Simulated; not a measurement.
# Pd2O4Cu2, PBE +U: a self-consistent calculation at fixed positions

Program: an electronic-structure code (development build), plane waves with its own PAW datasets. The cell is a known structure type with other elements put in, at an estimated volume. It was generated, and needn't be a real material.

## Input

Lengths are in Å, energies in eV and positions fractional. Keys for the starting density, mixing and convergence are left out.

```yaml
crystal:
  lattice:
    - [2.7949148, 0.0, 0.0]
    - [-1.3974579, 2.42046769, 0.0]
    - [0.0, 0.0, 11.79249502]
  atoms:
    - { symbol: Pd, position: [0.3333, 0.6667, 0.25], spin: 1.0 }
    - { symbol: Pd, position: [0.6666, 0.3333, 0.75], spin: 1.0 }
    - { symbol: O, position: [0.3333, 0.6667, 0.0781], spin: 0.0 }
    - { symbol: O, position: [0.6666, 0.3333, 0.5781], spin: 0.0 }
    - { symbol: O, position: [0.3333, 0.6667, 0.4219], spin: 0.0 }
    - { symbol: O, position: [0.6667, 0.3334, 0.9219], spin: 0.0 }
    - { symbol: Cu, position: [0.0, 0.0, 0.0], spin: 1.0 }
    - { symbol: Cu, position: [0.0, 0.0, 0.5], spin: 1.0 }
kpoints:
  mp_grid: { grid: [7, 7, 2], shift: [0.0, 0.0, 0.0] }
magnetization:
  spin_polarized: true
scf:
  occupations: { method: fermi_dirac }
hamiltonian:
  pseudopotentials: { kind: paw }
  xc: pbe
  hubbard:
    projectors: all-electron-ortho-atomic
    sites:
      - { species: Cu, l: d, u_eff: 2.66 }
      - { species: Pd, l: d, u_eff: 1.84 }
basis:
  ecutwfc: 420
```

## Result

- Free energy: -29454.5454 eV per cell, -3681.8182 eV per atom (its zero depends on the PAW datasets)
- Energy extrapolated to zero smearing: -29454.4810 eV per cell
- Valence electrons: 98
- k-points at the start of the run: 50
- Spin: collinear
- Total spin moment of the cell: about 1.9 μB

Electrons near each atom are the smooth valence density's integral over a sphere (radii in Å: Pd 1.40, O 0.95, Cu 1.40). The spheres may overlap, only waves up to 11 Å⁻¹ are summed, and the values aren't ionic charges. The spin moments are the program's own, from other spheres that don't overlap.

| Atom | Electrons | Spin moment, μB |
|---|---|---|
| Pd 1 | 17.39 | -0.10 |
| Pd 2 | 17.39 | -0.10 |
| O 3 | 5.76 | 0.22 |
| O 4 | 5.76 | 0.22 |
| O 5 | 5.76 | 0.22 |
| O 6 | 5.76 | 0.22 |
| Cu 7 | 20.65 | 0.59 |
| Cu 8 | 20.65 | 0.59 |

Long-wave Fourier components of the smooth valence density, as its integral over the cell times exp(-iG·r), in electrons:

| h k l | d, Å | Re | Im |
|---|---|---|---|
| 0 0 2 | 5.896 | 15.4 | 0.00 |
| 0 0 4 | 2.948 | 45.0 | 0.00 |
| 0 1 0 | 2.421 | 8.96 | 0.00 |
| 1 -1 0 | 2.421 | 8.95 | -0.01 |
| 1 0 0 | 2.421 | 8.95 | 0.00 |
| 0 1 1 | 2.371 | 21.9 | 0.00 |
| 0 1 -1 | 2.371 | -21.9 | 0.00 |
| 1 -1 1 | 2.371 | 21.9 | 0.01 |
| 1 -1 -1 | 2.371 | -21.9 | -0.01 |
| 1 0 1 | 2.371 | -21.9 | 0.00 |
| 1 0 -1 | 2.371 | 21.9 | 0.01 |
| 0 1 2 | 2.239 | 29.4 | 0.00 |
| 0 1 -2 | 2.239 | 29.4 | 0.00 |
| 1 -1 2 | 2.239 | 29.4 | 0.00 |

This state isn't known to be the ground state.
